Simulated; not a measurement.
# PbNb, PBE: a self-consistent calculation at fixed positions

Program: an electronic-structure code (development build), plane waves with its own PAW datasets. The cell is a known structure type with other elements put in, at an estimated volume. It was generated, and needn't be a real material.

## Input

Lengths are in Å, energies in eV and positions fractional. Keys for the starting density, mixing and convergence are left out.

```yaml
crystal:
  lattice:
    - [0.0, 2.996997, 2.996997]
    - [2.996997, 0.0, 2.996997]
    - [2.996997, 2.996997, 0.0]
  atoms:
    - { symbol: Pb, position: [0.5, 0.5, 0.5] }
    - { symbol: Nb, position: [0.0, 0.0, 0.0] }
kpoints:
  mp_grid: { grid: [5, 5, 5], shift: [0.0, 0.0, 0.0] }
magnetization:
  spin_polarized: false
scf:
  occupations: { method: fermi_dirac, width: 0.0115 }
  lower_state_search: "off"
hamiltonian:
  pseudopotentials: { kind: paw }
  xc: pbe
basis:
  ecutwfc: 420
```

## Result

- Free energy: -16456.8884 eV per cell, -8228.4442 eV per atom (its zero depends on the PAW datasets)
- Energy extrapolated to zero smearing: -16456.8870 eV per cell
- Valence electrons: 27
- k-points at the start of the run: 10
- Spin: not polarised

Electrons near each atom are the smooth valence density's integral over a sphere (radii in Å: Pb 1.40, Nb 1.40). The spheres may overlap, only waves up to 11 Å⁻¹ are summed, and the values aren't ionic charges.

| Atom | Electrons |
|---|---|
| Pb 1 | 12.20 |
| Nb 2 | 11.02 |

Long-wave Fourier components of the smooth valence density, as its integral over the cell times exp(-iG·r), in electrons:

| h k l | d, Å | Re | Im |
|---|---|---|---|
| 0 0 1 | 3.461 | -0.86 | 0.00 |
| 0 1 0 | 3.461 | -0.86 | 0.00 |
| 1 0 0 | 3.461 | -0.86 | 0.00 |
| 1 1 1 | 3.461 | -0.86 | 0.00 |
| 0 1 1 | 2.997 | 14.1 | 0.00 |
| 1 0 1 | 2.997 | 14.1 | 0.00 |
| 1 1 0 | 2.997 | 14.1 | 0.00 |
| 0 1 -1 | 2.119 | 8.85 | 0.00 |
| 1 0 -1 | 2.119 | 8.85 | 0.00 |
| 1 1 2 | 2.119 | 8.85 | 0.00 |
| 1 2 1 | 2.119 | 8.85 | 0.00 |
| 1 -1 0 | 2.119 | 8.85 | 0.00 |
| 2 1 1 | 2.119 | 8.85 | 0.00 |
| 0 1 2 | 1.807 | -0.41 | 0.00 |

This state isn't known to be the ground state.
